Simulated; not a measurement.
# Au4H2P4, r2SCAN: a self-consistent calculation at fixed positions

Program: an electronic-structure code (development build), plane waves with its own PAW datasets. The cell is a known structure type with other elements put in, at an estimated volume. It was generated, and needn't be a real material.

## Input

Lengths are in Å, energies in eV and positions fractional. Keys for the starting density, mixing and convergence are left out.

```yaml
crystal:
  lattice:
    - [2.977745, 0.0, 0.0]
    - [1.488872, -5.231341, 0.0]
    - [0.0, 0.0, -10.321818]
  atoms:
    - { symbol: Au, position: [0.22403, 0.55194, 0.75] }
    - { symbol: Au, position: [0.77597, 0.44806, 0.25] }
    - { symbol: Au, position: [0.0, 0.0, 0.0] }
    - { symbol: Au, position: [0.0, 0.0, 0.5] }
    - { symbol: H, position: [0.47665, 0.0467, 0.75] }
    - { symbol: H, position: [0.52335, 0.9533, 0.25] }
    - { symbol: P, position: [0.20138, 0.59724, 0.95605] }
    - { symbol: P, position: [0.79862, 0.40276, 0.45605] }
    - { symbol: P, position: [0.79862, 0.40276, 0.04395] }
    - { symbol: P, position: [0.20138, 0.59724, 0.54395] }
kpoints:
  mp_grid: { grid: [6, 4, 2], shift: [0.0, 0.0, 0.0] }
magnetization:
  spin_polarized: false
scf:
  occupations: { method: fermi_dirac, width: 0.0286 }
  lower_state_search: "off"
hamiltonian:
  pseudopotentials: { kind: paw }
  xc: r2scan
basis:
  ecutwfc: 500
```

## Result

- Free energy: -55715.7488 eV per cell, -5571.5749 eV per atom (its zero depends on the PAW datasets)
- Energy extrapolated to zero smearing: -55715.7449 eV per cell
- Valence electrons: 98
- k-points at the start of the run: 28
- Spin: not polarised

Electrons near each atom are the smooth valence density's integral over a sphere (radii in Å: Au 1.40, H 0.66, P 1.39). The spheres may overlap, only waves up to 11 Å⁻¹ are summed, and the values aren't ionic charges.

| Atom | Electrons |
|---|---|
| Au 1 | 18.28 |
| Au 2 | 18.28 |
| Au 3 | 18.26 |
| Au 4 | 18.26 |
| H 5 | 0.45 |
| H 6 | 0.45 |
| P 7 | 6.09 |
| P 8 | 6.09 |
| P 9 | 6.09 |
| P 10 | 6.09 |

Long-wave Fourier components of the smooth valence density, as its integral over the cell times exp(-iG·r), in electrons:

| h k l | d, Å | Re | Im |
|---|---|---|---|
| 0 1 0 | 5.231 | -8.14 | 0.00 |
| 0 0 2 | 5.161 | 10.1 | 0.00 |
| 0 1 1 | 4.666 | -11.3 | 0.00 |
| 0 1 -1 | 4.666 | 11.3 | 0.00 |
| 0 1 2 | 3.674 | 44.5 | 0.00 |
| 0 1 -2 | 3.674 | 44.5 | 0.00 |
| 0 1 3 | 2.875 | 4.28 | 0.00 |
| 0 1 -3 | 2.875 | -4.28 | 0.00 |
| 1 0 0 | 2.864 | 26.9 | 0.00 |
| 1 1 0 | 2.864 | 26.9 | 0.00 |
| 1 0 1 | 2.760 | 23.1 | 0.00 |
| 1 0 -1 | 2.760 | -23.1 | 0.00 |
| 1 1 1 | 2.760 | -23.1 | 0.00 |
| 1 1 -1 | 2.760 | 23.1 | 0.00 |

This state isn't known to be the ground state.
